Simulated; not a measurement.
# KAg2PS4Mg, r2SCAN: a self-consistent calculation at fixed positions

Program: an electronic-structure code (development build), plane waves with its own PAW datasets. The cell is a crystal's, with a point defect. It was generated, and needn't be a real material.

## Input

Lengths are in Å, energies in eV and positions fractional. Keys for the starting density, mixing and convergence are left out.

```yaml
crystal:
  lattice:
    - [-3.192371, 3.265748, 4.189515]
    - [3.257238, -3.227826, 4.21144]
    - [3.375095, 3.410551, -4.15866]
  atoms:
    - { symbol: K, position: [0.509951, 0.526097, 0.021235] }
    - { symbol: Ag, position: [0.769596, 0.228482, 0.515696] }
    - { symbol: Ag, position: [0.218757, 0.737466, 0.464908] }
    - { symbol: P, position: [0.025138, 0.01294, 0.013545] }
    - { symbol: S, position: [0.264084, 0.324383, 0.329114] }
    - { symbol: S, position: [0.717044, 0.060102, 0.008928] }
    - { symbol: S, position: [0.979938, 0.963095, 0.678007] }
    - { symbol: S, position: [0.99713, 0.628692, 0.971449] }
    - { symbol: Mg, position: [0.588664, 0.692497, 0.591137] }
kpoints:
  mp_grid: { grid: [4, 4, 4], shift: [0.0, 0.5, 0.5] }
magnetization:
  spin_polarized: false
scf:
  occupations: { method: fermi_dirac, width: 0.0438 }
  lower_state_search: "off"
hamiltonian:
  pseudopotentials: { kind: paw }
  xc: r2scan
basis:
  ecutwfc: 500
```

## Result

- Free energy: -23058.8763 eV per cell, -2562.0974 eV per atom (its zero depends on the PAW datasets)
- Energy extrapolated to zero smearing: -23058.8756 eV per cell
- Valence electrons: 86
- k-points at the start of the run: 32
- Spin: not polarised

Electrons near each atom are the smooth valence density's integral over a sphere (radii in Å: K 1.40, Ag 1.40, P 1.39, S 1.32, Mg 1.40). The spheres may overlap, only waves up to 11 Å⁻¹ are summed, and the values aren't ionic charges.

| Atom | Electrons |
|---|---|
| K 1 | 7.84 |
| Ag 2 | 18.05 |
| Ag 3 | 18.31 |
| P 4 | 6.26 |
| S 5 | 5.89 |
| S 6 | 5.69 |
| S 7 | 5.79 |
| S 8 | 5.45 |
| Mg 9 | 9.75 |

Long-wave Fourier components of the smooth valence density, as its integral over the cell times exp(-iG·r), in electrons:

| h k l | d, Å | Re | Im |
|---|---|---|---|
| 1 0 0 | 5.245 | 2.07 | 5.17 |
| 0 1 0 | 5.241 | -2.16 | 7.62 |
| 0 1 -1 | 5.201 | 2.54 | -7.03 |
| 1 0 -1 | 5.163 | 11.2 | 0.63 |
| 0 0 1 | 4.834 | -23.8 | 2.11 |
| 1 -1 0 | 4.576 | -11.8 | 9.26 |
| 1 1 -1 | 4.200 | -26.5 | 3.33 |
| 1 -1 1 | 3.334 | 21.1 | -1.64 |
| 1 -1 -1 | 3.312 | 23.4 | -9.19 |
| 1 1 0 | 3.198 | 30.2 | 2.50 |
| 1 1 -2 | 3.144 | 37.8 | 4.49 |
| 0 2 -1 | 3.102 | 34.3 | -0.16 |
| 2 0 -1 | 3.087 | 26.6 | -3.55 |
| 1 0 1 | 2.877 | -9.24 | 0.01 |

This state isn't known to be the ground state.
